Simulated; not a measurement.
# Ni2Ba2Pt6, r2SCAN: a self-consistent calculation at fixed positions

Program: an electronic-structure code (development build), plane waves with its own PAW datasets. The cell is a known structure type with other elements put in, at an estimated volume. It was generated, and needn't be a real material.

## Input

Lengths are in Å, energies in eV and positions fractional. Keys for the starting density, mixing and convergence are left out.

```yaml
crystal:
  lattice:
    - [6.10887492, 0.0, 0.0]
    - [-3.05443697, 5.29044407, 0.0]
    - [0.0, 0.0, 5.22113976]
  atoms:
    - { symbol: Ni, position: [0.0, 0.0, 0.0] }
    - { symbol: Ni, position: [0.0, 0.0, 0.5] }
    - { symbol: Ba, position: [0.3333, 0.6667, 0.75] }
    - { symbol: Ba, position: [0.6666, 0.3333, 0.25] }
    - { symbol: Pt, position: [0.1462, 0.8538, 0.25] }
    - { symbol: Pt, position: [0.2924, 0.1462, 0.75] }
    - { symbol: Pt, position: [0.1462, 0.2924, 0.25] }
    - { symbol: Pt, position: [0.8538, 0.1462, 0.75] }
    - { symbol: Pt, position: [0.7076, 0.8538, 0.25] }
    - { symbol: Pt, position: [0.8538, 0.7076, 0.75] }
kpoints:
  mp_grid: { grid: [4, 4, 4], shift: [0.0, 0.0, 0.0] }
magnetization:
  spin_polarized: false
scf:
  occupations: { method: fermi_dirac }
  lower_state_search: "off"
hamiltonian:
  pseudopotentials: { kind: paw }
  xc: r2scan
basis:
  ecutwfc: 500
```

## Result

- Free energy: -98822.2956 eV per cell, -9882.2296 eV per atom (its zero depends on the PAW datasets)
- Energy extrapolated to zero smearing: -98822.1989 eV per cell
- Valence electrons: 164
- k-points at the start of the run: 21
- Spin: not polarised

Electrons near each atom are the smooth valence density's integral over a sphere (radii in Å: Ni 1.38, Ba 1.40, Pt 1.40). The spheres may overlap, only waves up to 11 Å⁻¹ are summed, and the values aren't ionic charges.

| Atom | Electrons |
|---|---|
| Ni 1 | 22.19 |
| Ni 2 | 22.19 |
| Ba 3 | 7.54 |
| Ba 4 | 7.54 |
| Pt 5 | 17.84 |
| Pt 6 | 17.84 |
| Pt 7 | 17.84 |
| Pt 8 | 17.84 |
| Pt 9 | 17.84 |
| Pt 10 | 17.84 |

Long-wave Fourier components of the smooth valence density, as its integral over the cell times exp(-iG·r), in electrons:

| h k l | d, Å | Re | Im |
|---|---|---|---|
| 0 1 0 | 5.290 | 54.6 | 0.00 |
| 1 0 0 | 5.290 | 54.6 | 0.00 |
| 1 -1 0 | 5.290 | 54.6 | 0.00 |
| 0 1 1 | 3.716 | 7.73 | 0.00 |
| 0 1 -1 | 3.716 | -7.73 | 0.00 |
| 1 0 1 | 3.716 | -7.73 | 0.00 |
| 1 0 -1 | 3.716 | 7.73 | 0.00 |
| 1 -1 1 | 3.716 | 7.73 | 0.00 |
| 1 -1 -1 | 3.716 | -7.73 | 0.00 |
| 1 1 0 | 3.054 | 15.5 | 0.00 |
| 1 -2 0 | 3.054 | 15.5 | 0.00 |
| 2 -1 0 | 3.054 | 15.5 | 0.00 |
| 0 2 0 | 2.645 | -3.57 | 0.00 |
| 2 0 0 | 2.645 | -3.57 | 0.00 |

This state isn't known to be the ground state.
